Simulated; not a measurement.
# CN2AsClH4, a composed functional: a self-consistent calculation at fixed positions

Program: an electronic-structure code (development build), plane waves with its own PAW datasets. The system is an isolated atom, molecule or cluster in a periodic box.

## Input

Lengths are in Å, energies in eV and positions fractional. Keys for the starting density, mixing and convergence are left out.

```yaml
crystal:
  lattice:
    - [15.56479, 0.0, 0.0]
    - [0.0, 13.986672, 0.0]
    - [0.0, 0.0, 13.793755]
  atoms:
    - { symbol: C, position: [0.552848821, 0.451838299, 0.514670513] }
    - { symbol: "N", position: [0.548989156, 0.540082429, 0.495196765] }
    - { symbol: As, position: [0.446220774, 0.611785257, 0.508700198] }
    - { symbol: "N", position: [0.37444263, 0.526633422, 0.435529786] }
    - { symbol: Cl, position: [0.651146452, 0.388214743, 0.50105698] }
    - { symbol: H, position: [0.49699289, 0.414555594, 0.538947932] }
    - { symbol: H, position: [0.420245146, 0.574983219, 0.606355762] }
    - { symbol: H, position: [0.348853548, 0.478600987, 0.487360862] }
    - { symbol: H, position: [0.414005948, 0.487906496, 0.393644238] }
kpoints:
  mp_grid: { grid: [1, 1, 1], shift: [0.0, 0.0, 0.0] }
magnetization:
  spin_polarized: false
scf:
  occupations: { method: fermi_dirac }
  lower_state_search: "off"
hamiltonian:
  pseudopotentials: { kind: paw }
  xc: { exchange: b88, correlation: lda }
basis:
  ecutwfc: 420
```

## Result

- Free energy: -7111.2135 eV per cell, -790.1348 eV per atom (its zero depends on the PAW datasets)
- Energy extrapolated to zero smearing: -7111.2135 eV per cell
- Valence electrons: 40
- k-points at the start of the run: 1
- Spin: not polarised

Electrons near each atom are the smooth valence density's integral over a sphere (radii in Å: C 1.06, N 1.02, As 1.40, Cl 1.28, H 0.66). The spheres may overlap, only waves up to 11 Å⁻¹ are summed, and the values aren't ionic charges.

| Atom | Electrons |
|---|---|
| C 1 | 4.71 |
| N 2 | 5.30 |
| As 3 | 14.53 |
| N 4 | 5.27 |
| Cl 5 | 6.31 |
| H 6 | 0.91 |
| H 7 | 0.75 |
| H 8 | 0.90 |
| H 9 | 1.00 |

Long-wave Fourier components of the smooth valence density, as the integral over the cell of the density times exp(-iG·r), in electrons:

| h k l | d, Å | Re | Im |
|---|---|---|---|
| 1 0 0 | 15.565 | -32.9 | -1.74 |
| 0 1 0 | 13.987 | -33.3 | 5.80 |
| 0 0 1 | 13.794 | -38.1 | -0.83 |
| 1 1 0 | 10.403 | 34.6 | -4.80 |
| 1 -1 0 | 10.403 | 20.2 | 8.69 |
| 1 0 1 | 10.323 | 30.1 | 1.51 |
| 1 0 -1 | 10.323 | 32.8 | 1.05 |
| 0 1 1 | 9.821 | 31.5 | -4.52 |
| 0 1 -1 | 9.821 | 31.8 | -6.66 |
| 1 1 1 | 8.306 | -31.4 | 4.71 |
| 1 1 -1 | 8.306 | -34.6 | 5.36 |
| 1 -1 1 | 8.306 | -18.0 | -8.61 |
| 1 -1 -1 | 8.306 | -20.3 | -7.40 |
| 2 0 0 | 7.782 | 16.8 | 4.82 |

This state isn't known to be the ground state.
